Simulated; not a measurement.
# Sb4Fe4, r2SCAN: a self-consistent calculation at fixed positions

Program: an electronic-structure code (development build), plane waves with its own PAW datasets. The cell is a known structure type with other elements put in, at an estimated volume. It was generated, and needn't be a real material.

## Input

Lengths are in Å, energies in eV and positions fractional. Keys for the starting density, mixing and convergence are left out.

```yaml
crystal:
  lattice:
    - [5.551174, 0.0, 0.0]
    - [0.0, 3.618408, 0.0]
    - [0.0, 0.0, 5.883879]
  atoms:
    - { symbol: Sb, position: [0.22, 0.25, 0.005] }
    - { symbol: Sb, position: [0.28, 0.75, 0.505] }
    - { symbol: Sb, position: [0.72, 0.25, 0.495] }
    - { symbol: Sb, position: [0.78, 0.75, 0.995] }
    - { symbol: Fe, position: [0.6, 0.25, 0.16] }
    - { symbol: Fe, position: [0.9, 0.75, 0.66] }
    - { symbol: Fe, position: [0.1, 0.25, 0.34] }
    - { symbol: Fe, position: [0.4, 0.75, 0.84] }
kpoints:
  mp_grid: { grid: [3, 5, 3], shift: [0.5, 0.0, 0.5] }
magnetization:
  spin_polarized: false
scf:
  occupations: { method: fermi_dirac }
  lower_state_search: "off"
hamiltonian:
  pseudopotentials: { kind: paw }
  xc: r2scan
basis:
  ecutwfc: 500
```

## Result

- Free energy: -43925.9049 eV per cell, -5490.7381 eV per atom (its zero depends on the PAW datasets)
- Energy extrapolated to zero smearing: -43925.7879 eV per cell
- Valence electrons: 124
- k-points at the start of the run: 12
- Spin: not polarised

Electrons near each atom are the smooth valence density's integral over a sphere (radii in Å: Sb 1.40, Fe 1.40). The spheres may overlap, only waves up to 11 Å⁻¹ are summed, and the values aren't ionic charges.

| Atom | Electrons |
|---|---|
| Sb 1 | 13.98 |
| Sb 2 | 13.98 |
| Sb 3 | 13.98 |
| Sb 4 | 13.98 |
| Fe 5 | 16.93 |
| Fe 6 | 16.93 |
| Fe 7 | 16.93 |
| Fe 8 | 16.93 |

Long-wave Fourier components of the smooth valence density, as the integral over the cell of the density times exp(-iG·r), in electrons:

| h k l | d, Å | Re | Im |
|---|---|---|---|
| 1 0 1 | 4.038 | -14.9 | 0.00 |
| 1 0 -1 | 4.038 | -14.9 | 0.00 |
| 0 1 1 | 3.082 | -40.9 | 0.00 |
| 0 1 -1 | 3.082 | 40.9 | 0.00 |
| 0 0 2 | 2.942 | 15.3 | 0.00 |
| 2 0 0 | 2.776 | -17.6 | 0.00 |
| 1 1 1 | 2.695 | -18.1 | 0.00 |
| 1 1 -1 | 2.695 | -18.1 | 0.00 |
| 1 -1 1 | 2.695 | 18.1 | 0.00 |
| 1 -1 -1 | 2.695 | 18.1 | 0.00 |
| 1 0 2 | 2.599 | 20.6 | 0.00 |
| 1 0 -2 | 2.599 | -20.6 | 0.00 |
| 2 0 1 | 2.510 | -33.6 | 0.00 |
| 2 0 -1 | 2.510 | 33.6 | 0.00 |

This state isn't known to be the ground state. Spin polarisation was switched off, and a magnetic state may lie much lower.
